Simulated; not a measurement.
# SmPt5, a composed functional: a self-consistent calculation at fixed positions

Program: an electronic-structure code (development build), plane waves with its own PAW datasets. The cell is a slab in vacuum. It was generated, and needn't be a real material.

## Input

Lengths are in Å, energies in eV and positions fractional. Keys for the starting density, mixing and convergence are left out.

```yaml
crystal:
  lattice:
    - [4.392073, 0.0, 0.0]
    - [-0.132151, -5.191556, 0.0]
    - [0.0, 0.0, 20.17189011]
  atoms:
    - { symbol: Sm, position: [0.999466, 0.921864, 0.42137846] }
    - { symbol: Pt, position: [0.467336, 0.671038, 0.5407426] }
    - { symbol: Pt, position: [0.476195, 0.184677, 0.54114168] }
    - { symbol: Pt, position: [0.491075, 0.417434, 0.4235998] }
    - { symbol: Pt, position: [0.984074, 0.41661, 0.50063243] }
    - { symbol: Pt, position: [0.979668, 0.913568, 0.57862154] }
  symmetry: { detect: false, time_reversal: true }
kpoints:
  mp_grid: { grid: [4, 4, 1], shift: [0.5, 0.5, 0.0] }
magnetization:
  spin_polarized: true
scf:
  occupations: { method: fermi_dirac }
  lower_state_search: "off"
hamiltonian:
  pseudopotentials: { kind: paw }
  xc:
    exchange: { pbe: { weight: 1.0, kappa: 0.981, mu: 0.23 } }
    correlation: { lda: 1.0 }
efield:
  axis: 3
  dipole_correction: true
basis:
  ecutwfc: 420
```

## Result

- Free energy: -71512.6220 eV per cell, -11918.7703 eV per atom (its zero depends on the PAW datasets)
- Energy extrapolated to zero smearing: -71512.4040 eV per cell
- Valence electrons: 106
- k-points at the start of the run: 8
- Spin: collinear
- Total spin moment of the cell: about 5.6 μB

Electrons near each atom are the smooth valence density's integral over a sphere (radii in Å: Sm 1.40, Pt 1.40). The spheres may overlap, only waves up to 11 Å⁻¹ are summed, and the values aren't ionic charges. The spin moments are the program's own, from other spheres that don't overlap.

| Atom | Electrons | Spin moment, μB |
|---|---|---|
| Sm 1 | 13.66 | 5.60 |
| Pt 2 | 17.12 | -0.03 |
| Pt 3 | 17.12 | -0.02 |
| Pt 4 | 16.96 | -0.05 |
| Pt 5 | 17.11 | -0.05 |
| Pt 6 | 16.89 | -0.03 |

Long-wave Fourier components of the smooth valence density, as its integral over the cell times exp(-iG·r), in electrons:

| h k l | d, Å | Re | Im |
|---|---|---|---|
| 0 0 1 | 20.172 | -97.4 | 1.95 |
| 0 0 2 | 10.086 | 74.5 | -4.86 |
| 0 0 3 | 6.724 | -44.1 | 8.99 |
| 0 1 0 | 5.192 | -3.55 | -2.00 |
| 0 0 4 | 5.043 | 14.4 | -13.8 |
| 0 1 1 | 5.028 | 0.59 | 9.35 |
| 0 1 -1 | 5.028 | 8.93 | -3.97 |
| 0 1 2 | 4.616 | -0.86 | -15.8 |
| 0 1 -2 | 4.616 | -15.0 | 6.82 |
| 1 0 0 | 4.391 | -2.35 | -2.52 |
| 1 0 1 | 4.290 | 2.87 | 3.22 |
| 1 0 -1 | 4.290 | 2.73 | 1.69 |
| 0 1 3 | 4.109 | 3.92 | 19.5 |
| 0 1 -3 | 4.109 | 19.9 | -6.02 |

This state isn't known to be the ground state. An open f shell has many self-consistent states, and a run often ends in a higher one.
